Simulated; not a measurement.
# Ag3Tb3Ge3, PBE: a self-consistent calculation at fixed positions

Program: an electronic-structure code (development build), plane waves with its own PAW datasets. The cell matches entry 1509371 of the Crystallography Open Database, at 1.023 times its volume per atom.

## Input

Lengths are in Å, energies in eV and positions fractional. Keys for the starting density, mixing and convergence are left out.

```yaml
crystal:
  lattice:
    - [7.175559, 0.0, 0.0]
    - [-3.58778, 6.214217, 0.0]
    - [0.0, 0.0, 4.153041]
  atoms:
    - { symbol: Ag, position: [0.0, 0.0, 0.0] }
    - { symbol: Tb, position: [0.5867, 0.0, 0.0] }
    - { symbol: Tb, position: [0.4133, 0.4133, 0.0] }
    - { symbol: Tb, position: [0.0, 0.5867, 0.0] }
    - { symbol: Ge, position: [0.2467, 0.0, 0.5] }
    - { symbol: Ge, position: [0.7533, 0.7533, 0.5] }
    - { symbol: Ge, position: [0.0, 0.2467, 0.5] }
    - { symbol: Ag, position: [0.3333, 0.6667, 0.5] }
    - { symbol: Ag, position: [0.6667, 0.3333, 0.5] }
kpoints:
  mp_grid: { grid: [3, 3, 4], shift: [0.0, 0.0, 0.0] }
magnetization:
  spin_polarized: false
scf:
  occupations: { method: fermi_dirac }
  lower_state_search: "off"
hamiltonian:
  pseudopotentials: { kind: paw }
  xc: pbe
basis:
  ecutwfc: 420
```

## Result

- Free energy: -65476.3233 eV per cell, -7275.1470 eV per atom (its zero depends on the PAW datasets)
- Energy extrapolated to zero smearing: -65475.0691 eV per cell
- Valence electrons: 156
- k-points at the start of the run: 12
- Spin: not polarised

Electrons near each atom are the smooth valence density's integral over a sphere (radii in Å: Ag 1.40, Tb 1.40, Ge 1.40). The spheres may overlap, only waves up to 11 Å⁻¹ are summed, and the values aren't ionic charges.

| Atom | Electrons |
|---|---|
| Ag 1 | 18.28 |
| Tb 2 | 16.94 |
| Tb 3 | 16.94 |
| Tb 4 | 16.94 |
| Ge 5 | 12.90 |
| Ge 6 | 12.90 |
| Ge 7 | 12.90 |
| Ag 8 | 18.27 |
| Ag 9 | 18.27 |

Long-wave Fourier components of the smooth valence density, as its integral over the cell times exp(-iG·r), in electrons:

| h k l | d, Å | Re | Im |
|---|---|---|---|
| 1 -1 0 | 6.214 | 1.40 | 0.00 |
| 0 1 0 | 6.214 | 1.41 | 0.00 |
| 1 0 0 | 6.214 | 1.41 | 0.00 |
| 0 0 1 | 4.153 | -6.27 | 0.00 |
| 2 -1 0 | 3.588 | 15.8 | -4.48 |
| 1 -2 0 | 3.588 | 15.8 | 4.48 |
| 1 1 0 | 3.588 | 15.8 | 4.48 |
| 1 -1 1 | 3.453 | 7.70 | 0.00 |
| 1 -1 -1 | 3.453 | 7.70 | 0.00 |
| 0 1 1 | 3.453 | 7.69 | 0.00 |
| 0 1 -1 | 3.453 | 7.69 | 0.00 |
| 1 0 1 | 3.453 | 7.69 | 0.00 |
| 1 0 -1 | 3.453 | 7.69 | 0.00 |
| 2 -2 0 | 3.107 | 13.1 | 0.00 |

This state isn't known to be the ground state.
